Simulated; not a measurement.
# O3Mo, a composed functional: a self-consistent calculation at fixed positions

Program: an electronic-structure code (development build), plane waves with its own PAW datasets. The system is an isolated atom, molecule or cluster in a periodic box.

## Input

Lengths are in Å, energies in eV and positions fractional. Keys for the starting density, mixing and convergence are left out.

```yaml
crystal:
  lattice:
    - [11.923277, 0.0, 0.0]
    - [0.0, 12.91937, 0.0]
    - [0.0, 0.0, 12.580672]
  atoms:
    - { symbol: O, position: [0.487059224, 0.403079648, 0.544751169] }
    - { symbol: Mo, position: [0.542711001, 0.50890813, 0.48028564] }
    - { symbol: O, position: [0.563246321, 0.596920352, 0.586068575] }
    - { symbol: O, position: [0.436753679, 0.580591463, 0.413931425] }
kpoints:
  mp_grid: { grid: [1, 1, 1], shift: [0.0, 0.0, 0.0] }
magnetization:
  spin_polarized: false
scf:
  occupations: { method: fermi_dirac }
  lower_state_search: "off"
hamiltonian:
  pseudopotentials: { kind: paw }
  xc: { exchange: { rpbe: 0.2, rpw86: 0.8 }, correlation: pbe }
basis:
  ecutwfc: 420
```

## Result

- Free energy: -6704.3062 eV per cell, -1676.0765 eV per atom (its zero depends on the PAW datasets)
- Energy extrapolated to zero smearing: -6704.3059 eV per cell
- Valence electrons: 32
- k-points at the start of the run: 1
- Spin: not polarised

Electrons near each atom are the smooth valence density's integral over a sphere (radii in Å: O 0.95, Mo 1.40). The spheres may overlap, only waves up to 11 Å⁻¹ are summed, and the values aren't ionic charges.

| Atom | Electrons |
|---|---|
| O 1 | 5.65 |
| Mo 2 | 13.92 |
| O 3 | 5.59 |
| O 4 | 5.59 |

Long-wave Fourier components of the smooth valence density, as its integral over the cell times exp(-iG·r), in electrons:

| h k l | d, Å | Re | Im |
|---|---|---|---|
| 0 1 0 | 12.919 | -28.1 | 3.76 |
| 0 0 1 | 12.581 | -29.0 | 0.26 |
| 1 0 0 | 11.923 | -29.7 | 2.66 |
| 0 1 1 | 9.013 | 26.4 | -2.67 |
| 0 1 -1 | 9.013 | 24.8 | -3.07 |
| 1 1 0 | 8.762 | 25.4 | -5.66 |
| 1 -1 0 | 8.762 | 26.8 | 0.61 |
| 1 0 1 | 8.654 | 25.0 | -2.87 |
| 1 0 -1 | 8.654 | 28.9 | -2.29 |
| 1 1 1 | 7.190 | -22.3 | 3.36 |
| 1 1 -1 | 7.190 | -24.0 | 6.27 |
| 1 -1 1 | 7.190 | -22.0 | 1.28 |
| 1 -1 -1 | 7.190 | -26.8 | -1.05 |
| 0 2 0 | 6.460 | 18.4 | -6.29 |

This state isn't known to be the ground state.
